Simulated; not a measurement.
# Ca6As6, LDA: a self-consistent calculation at fixed positions

Program: an electronic-structure code (development build), plane waves with its own PAW datasets. The cell is strained, with displaced atoms. It was generated, and needn't be a real material.

## Input

Lengths are in Å, energies in eV and positions fractional. Keys for the starting density, mixing and convergence are left out.

```yaml
crystal:
  lattice:
    - [7.66055, -0.000759, -0.001987]
    - [-3.830932, 6.631958, -0.000667]
    - [-0.001497, -0.001445, 5.779252]
  atoms:
    - { symbol: Ca, position: [0.667116, 0.002321, 0.480723] }
    - { symbol: Ca, position: [0.359814, 0.354684, 0.490117] }
    - { symbol: Ca, position: [0.035877, 0.668589, 0.50629] }
    - { symbol: As, position: [0.014328, 0.990661, 0.304378] }
    - { symbol: As, position: [0.938756, 0.966421, 0.69517] }
    - { symbol: As, position: [0.344767, 0.701107, 0.209109] }
    - { symbol: As, position: [0.344212, 0.662126, 0.794424] }
    - { symbol: As, position: [0.685252, 0.347006, 0.233825] }
    - { symbol: As, position: [0.688654, 0.333879, 0.800208] }
    - { symbol: Ca, position: [0.30933, 0.968643, 0.024113] }
    - { symbol: Ca, position: [0.689496, 0.655353, 0.010233] }
    - { symbol: Ca, position: [0.998613, 0.315376, 0.999127] }
kpoints:
  mp_grid: { grid: [3, 3, 3], shift: [0.0, 0.0, 0.0] }
magnetization:
  spin_polarized: false
scf:
  occupations: { method: fermi_dirac, width: 0.0353 }
  lower_state_search: "off"
hamiltonian:
  pseudopotentials: { kind: paw }
  xc: lda
basis:
  ecutwfc: 420
```

## Result

- Free energy: -39289.8871 eV per cell, -3274.1573 eV per atom (its zero depends on the PAW datasets)
- Energy extrapolated to zero smearing: -39289.8868 eV per cell
- Valence electrons: 150
- k-points at the start of the run: 14
- Spin: not polarised

Electrons near each atom are the smooth valence density's integral over a sphere (radii in Å: Ca 1.40, As 1.40). The spheres may overlap, only waves up to 11 Å⁻¹ are summed, and the values aren't ionic charges.

| Atom | Electrons |
|---|---|
| Ca 1 | 8.63 |
| Ca 2 | 8.46 |
| Ca 3 | 8.56 |
| As 4 | 14.32 |
| As 5 | 14.32 |
| As 6 | 14.35 |
| As 7 | 14.24 |
| As 8 | 14.23 |
| As 9 | 14.19 |
| Ca 10 | 8.67 |
| Ca 11 | 8.63 |
| Ca 12 | 8.57 |

Long-wave Fourier components of the smooth valence density, as the integral over the cell of the density times exp(-iG·r), in electrons:

| h k l | d, Å | Re | Im |
|---|---|---|---|
| 1 -1 0 | 6.634 | -4.04 | 0.61 |
| 1 0 0 | 6.633 | 1.37 | 5.53 |
| 0 1 0 | 6.632 | 0.36 | 6.85 |
| 0 0 1 | 5.779 | 3.60 | -3.54 |
| 1 0 -1 | 4.359 | -5.20 | -2.19 |
| 1 -1 -1 | 4.358 | -6.39 | -1.89 |
| 0 1 -1 | 4.358 | -12.3 | 4.02 |
| 1 -1 1 | 4.357 | -19.4 | 1.43 |
| 0 1 1 | 4.356 | -13.0 | -2.67 |
| 1 0 1 | 4.356 | -15.6 | 0.47 |
| 2 -1 0 | 3.830 | 45.7 | 1.01 |
| 1 -2 0 | 3.829 | 44.8 | 2.07 |
| 1 1 0 | 3.829 | 52.6 | -1.10 |
| 2 -2 0 | 3.317 | 4.84 | 0.67 |

This state isn't known to be the ground state.
